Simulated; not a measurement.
# O6Ho2H6, PBE: a self-consistent calculation at fixed positions

Program: an electronic-structure code (development build), plane waves with its own PAW datasets. The cell is strained, with displaced atoms. It was generated, and needn't be a real material.

## Input

Lengths are in Å, energies in eV and positions fractional. Keys for the starting density, mixing and convergence are left out.

```yaml
crystal:
  lattice:
    - [6.373165, 0.00102, 0.018943]
    - [-3.185699, 5.497185, -0.023216]
    - [0.010741, -0.009, 3.595188]
  atoms:
    - { symbol: O, position: [0.395614, 0.30946, 0.270312] }
    - { symbol: O, position: [0.089888, 0.391743, 0.751336] }
    - { symbol: O, position: [0.677127, 0.066759, 0.241777] }
    - { symbol: O, position: [0.615228, 0.705713, 0.764444] }
    - { symbol: O, position: [0.920154, 0.60396, 0.238146] }
    - { symbol: O, position: [0.319748, 0.925987, 0.740448] }
    - { symbol: Ho, position: [0.32113, 0.67184, 0.244951] }
    - { symbol: Ho, position: [0.656769, 0.331594, 0.758819] }
    - { symbol: H, position: [0.289976, 0.141412, 0.266776] }
    - { symbol: H, position: [0.136024, 0.272673, 0.769639] }
    - { symbol: H, position: [0.880095, 0.140126, 0.220559] }
    - { symbol: H, position: [0.710981, 0.853511, 0.756953] }
    - { symbol: H, position: [0.84094, 0.710845, 0.22298] }
    - { symbol: H, position: [0.144602, 0.85161, 0.752981] }
kpoints:
  mp_grid: { grid: [3, 4, 5], shift: [0.5, 0.0, 0.0] }
magnetization:
  spin_polarized: false
scf:
  occupations: { method: fermi_dirac }
  lower_state_search: "off"
hamiltonian:
  pseudopotentials: { kind: paw }
  xc: pbe
basis:
  ecutwfc: 420
```

## Result

- Free energy: -26141.5683 eV per cell, -1867.2549 eV per atom (its zero depends on the PAW datasets)
- Energy extrapolated to zero smearing: -26140.8320 eV per cell
- Valence electrons: 84
- k-points at the start of the run: 31
- Spin: not polarised

Electrons near each atom are the smooth valence density's integral over a sphere (radii in Å: O 0.95, Ho 1.40, H 0.66). The spheres may overlap, only waves up to 11 Å⁻¹ are summed, and the values aren't ionic charges.

| Atom | Electrons |
|---|---|
| O 1 | 5.88 |
| O 2 | 5.86 |
| O 3 | 5.69 |
| O 4 | 5.97 |
| O 5 | 5.79 |
| O 6 | 5.86 |
| Ho 7 | 18.81 |
| Ho 8 | 18.78 |
| H 9 | 1.16 |
| H 10 | 1.13 |
| H 11 | 0.72 |
| H 12 | 1.53 |
| H 13 | 0.91 |
| H 14 | 1.05 |

Long-wave Fourier components of the smooth valence density, as its integral over the cell times exp(-iG·r), in electrons:

| h k l | d, Å | Re | Im |
|---|---|---|---|
| 1 0 0 | 5.515 | -19.9 | -1.26 |
| 1 -1 0 | 5.513 | -20.2 | -1.00 |
| 0 1 0 | 5.498 | -17.9 | 0.51 |
| 0 0 1 | 3.595 | 1.75 | 0.10 |
| 2 -1 0 | 3.187 | 16.8 | 4.58 |
| 1 1 0 | 3.178 | 14.3 | 1.86 |
| 1 -2 0 | 3.177 | 17.3 | 3.22 |
| 1 -1 1 | 3.022 | 14.0 | 2.40 |
| 0 1 -1 | 3.016 | -17.0 | 0.49 |
| 1 0 1 | 3.015 | -15.8 | 0.12 |
| 1 0 -1 | 3.008 | 15.9 | 3.13 |
| 0 1 1 | 3.002 | 15.4 | 0.82 |
| 1 -1 -1 | 3.001 | -15.6 | -1.64 |
| 2 0 0 | 2.757 | -13.9 | -2.31 |

This state isn't known to be the ground state.
